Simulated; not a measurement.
# Br3Cd2, a composed functional: a self-consistent calculation at fixed positions

Program: an electronic-structure code (development build), plane waves with its own PAW datasets. The cell is a crystal's, with a point defect. It was generated, and needn't be a real material.

## Input

Lengths are in Å, energies in eV and positions fractional. Keys for the starting density, mixing and convergence are left out.

```yaml
crystal:
  lattice:
    - [1.901766, 3.450929, -0.016929]
    - [-1.933239, 3.4691, 0.013839]
    - [-0.096983, -0.005625, 12.38051]
  atoms:
    - { symbol: Br, position: [0.337726, 0.354078, 0.968639] }
    - { symbol: Cd, position: [0.315184, 0.250486, 0.403454] }
    - { symbol: Cd, position: [0.735286, 0.590528, 0.863797] }
    - { symbol: Br, position: [0.953142, 0.961956, 0.228339] }
    - { symbol: Br, position: [0.007068, 0.977945, 0.754446] }
kpoints:
  mp_grid: { grid: [5, 5, 2], shift: [0.5, 0.0, 0.0] }
magnetization:
  spin_polarized: false
scf:
  occupations: { method: fermi_dirac }
  lower_state_search: "off"
hamiltonian:
  pseudopotentials: { kind: paw }
  xc: { exchange: slater, correlation: pbe }
basis:
  ecutwfc: 420
```

## Result

- Free energy: -24090.2217 eV per cell, -4818.0443 eV per atom (its zero depends on the PAW datasets)
- Energy extrapolated to zero smearing: -24090.1924 eV per cell
- Valence electrons: 61
- k-points at the start of the run: 26
- Spin: not polarised

Electrons near each atom are the smooth valence density's integral over a sphere (radii in Å: Br 1.40, Cd 1.40). The spheres may overlap, only waves up to 11 Å⁻¹ are summed, and the values aren't ionic charges.

| Atom | Electrons |
|---|---|
| Br 1 | 6.17 |
| Cd 2 | 18.41 |
| Cd 3 | 18.94 |
| Br 4 | 5.86 |
| Br 5 | 6.14 |

Long-wave Fourier components of the smooth valence density, as its integral over the cell times exp(-iG·r), in electrons:

| h k l | d, Å | Re | Im |
|---|---|---|---|
| 0 0 1 | 12.379 | 4.41 | 4.90 |
| 0 0 2 | 6.190 | -2.29 | 35.3 |
| 0 0 3 | 4.126 | -7.89 | -4.54 |
| 1 1 0 | 3.460 | -14.7 | -1.65 |
| 0 1 0 | 3.367 | -7.53 | -8.06 |
| 1 0 0 | 3.341 | -2.17 | -0.93 |
| 1 1 -1 | 3.333 | -7.86 | -12.5 |
| 1 1 1 | 3.331 | 19.3 | -6.90 |
| 0 1 1 | 3.260 | -22.2 | 4.93 |
| 0 1 -1 | 3.238 | 3.72 | 23.3 |
| 1 0 -1 | 3.237 | 18.9 | 15.1 |
| 1 0 1 | 3.214 | -13.7 | 19.2 |
| 0 0 4 | 3.095 | -15.9 | 8.41 |
| 1 1 -2 | 3.021 | -15.7 | 22.9 |

This state isn't known to be the ground state.
